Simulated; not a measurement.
# F6Be2K2, PBE: a self-consistent calculation at fixed positions

Program: an electronic-structure code (development build), plane waves with its own PAW datasets. The cell is a known structure type with other elements put in, at an estimated volume. It was generated, and needn't be a real material.

## Input

Lengths are in Å, energies in eV and positions fractional. Keys for the starting density, mixing and convergence are left out.

```yaml
crystal:
  lattice:
    - [-0.367813, 5.709369, 0.0]
    - [2.672405, 2.854684, 4.203986]
    - [2.672405, 2.854684, -4.203986]
  atoms:
    - { symbol: F, position: [0.963, 0.239, 0.239] }
    - { symbol: F, position: [0.037, 0.761, 0.761] }
    - { symbol: F, position: [0.5, 0.2305, 0.7695] }
    - { symbol: F, position: [0.5, 0.7695, 0.2305] }
    - { symbol: F, position: [0.442, 0.278, 0.278] }
    - { symbol: F, position: [0.558, 0.722, 0.722] }
    - { symbol: Be, position: [0.5, 0.5, 0.5] }
    - { symbol: K, position: [0.0, 0.2516, 0.7484] }
    - { symbol: K, position: [0.0, 0.7484, 0.2516] }
    - { symbol: Be, position: [0.5, 0.0, 0.0] }
kpoints:
  mp_grid: { grid: [4, 4, 4], shift: [0.5, 0.5, 0.5] }
magnetization:
  spin_polarized: false
scf:
  occupations: { method: fermi_dirac }
  lower_state_search: "off"
hamiltonian:
  pseudopotentials: { kind: paw }
  xc: pbe
basis:
  ecutwfc: 420
```

## Result

- Free energy: -8121.0500 eV per cell, -812.1050 eV per atom (its zero depends on the PAW datasets)
- Energy extrapolated to zero smearing: -8121.0500 eV per cell
- Valence electrons: 64
- k-points at the start of the run: 20
- Spin: not polarised

Electrons near each atom are the smooth valence density's integral over a sphere (radii in Å: F 0.96, Be 1.31, K 1.40). The spheres may overlap, only waves up to 11 Å⁻¹ are summed, and the values aren't ionic charges.

| Atom | Electrons |
|---|---|
| F 1 | 6.67 |
| F 2 | 6.67 |
| F 3 | 6.67 |
| F 4 | 6.67 |
| F 5 | 6.68 |
| F 6 | 6.68 |
| Be 7 | 1.48 |
| K 8 | 7.84 |
| K 9 | 7.84 |
| Be 10 | 1.53 |

Long-wave Fourier components of the smooth valence density, as its integral over the cell times exp(-iG·r), in electrons:

| h k l | d, Å | Re | Im |
|---|---|---|---|
| 1 0 1 | 4.723 | -0.30 | 0.00 |
| 1 1 0 | 4.723 | -0.30 | 0.00 |
| 0 0 1 | 4.718 | 0.08 | 0.00 |
| 0 1 0 | 4.718 | 0.08 | 0.00 |
| 0 1 -1 | 4.204 | 1.46 | 0.00 |
| 1 0 0 | 4.170 | -0.60 | 0.00 |
| 1 1 1 | 3.910 | -0.33 | 0.00 |
| 1 1 -1 | 2.961 | 0.54 | 0.00 |
| 1 -1 1 | 2.961 | 0.54 | 0.00 |
| 1 2 0 | 2.863 | 1.00 | 0.00 |
| 1 0 2 | 2.863 | 1.00 | 0.00 |
| 2 1 1 | 2.855 | 2.07 | 0.00 |
| 0 1 1 | 2.850 | 0.13 | 0.00 |
| 1 2 -1 | 2.516 | 4.97 | 0.00 |

This state isn't known to be the ground state.
